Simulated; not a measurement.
# MgN2Be2, r2SCAN: a self-consistent calculation at fixed positions

Program: an electronic-structure code (development build), plane waves with its own PAW datasets. The cell is strained, with displaced atoms. It was generated, and needn't be a real material.

## Input

Lengths are in Å, energies in eV and positions fractional. Keys for the starting density, mixing and convergence are left out.

```yaml
crystal:
  lattice:
    - [1.471199, 2.616798, -0.052391]
    - [-1.488343, 2.626696, -0.022965]
    - [-0.050662, -0.074903, 5.255073]
  atoms:
    - { symbol: Mg, position: [0.039416, 0.026495, 0.028257] }
    - { symbol: "N", position: [0.281281, 0.372261, 0.289639] }
    - { symbol: "N", position: [0.630519, 0.67281, 0.738956] }
    - { symbol: Be, position: [0.32632, 0.345158, 0.611556] }
    - { symbol: Be, position: [0.694522, 0.733261, 0.362516] }
kpoints:
  mp_grid: { grid: [7, 7, 4], shift: [0.0, 0.5, 0.0] }
magnetization:
  spin_polarized: false
scf:
  occupations: { method: fermi_dirac, width: 0.0104 }
  lower_state_search: "off"
hamiltonian:
  pseudopotentials: { kind: paw }
  xc: r2scan
basis:
  ecutwfc: 500
```

## Result

- Free energy: -2887.6004 eV per cell, -577.5201 eV per atom (its zero depends on the PAW datasets)
- Energy extrapolated to zero smearing: -2887.6004 eV per cell
- Valence electrons: 24
- k-points at the start of the run: 99
- Spin: not polarised

Electrons near each atom are the smooth valence density's integral over a sphere (radii in Å: Mg 1.40, N 1.02, Be 1.31). The spheres may overlap, only waves up to 11 Å⁻¹ are summed, and the values aren't ionic charges.

| Atom | Electrons |
|---|---|
| Mg 1 | 9.55 |
| N 2 | 5.24 |
| N 3 | 5.00 |
| Be 4 | 3.32 |
| Be 5 | 3.55 |

Long-wave Fourier components of the smooth valence density, as the integral over the cell of the density times exp(-iG·r), in electrons:

| h k l | d, Å | Re | Im |
|---|---|---|---|
| 0 0 1 | 5.253 | 5.22 | -1.44 |
| 0 0 2 | 2.626 | 0.32 | -1.25 |
| 1 1 0 | 2.621 | 2.74 | -2.91 |
| 0 1 0 | 2.585 | 2.70 | -0.57 |
| 1 0 0 | 2.569 | 3.49 | -2.46 |
| 1 1 -1 | 2.373 | 2.28 | -2.79 |
| 1 0 -1 | 2.337 | 11.0 | 1.47 |
| 0 1 1 | 2.322 | 2.62 | -1.26 |
| 1 1 1 | 2.319 | 10.4 | -3.23 |
| 0 1 -1 | 2.316 | 10.9 | -0.14 |
| 1 0 1 | 2.280 | 1.88 | -3.35 |
| 1 1 -2 | 1.882 | 7.99 | 0.55 |
| 1 0 -2 | 1.866 | 6.01 | 0.87 |
| 0 1 2 | 1.845 | 7.40 | -3.60 |

This state isn't known to be the ground state.
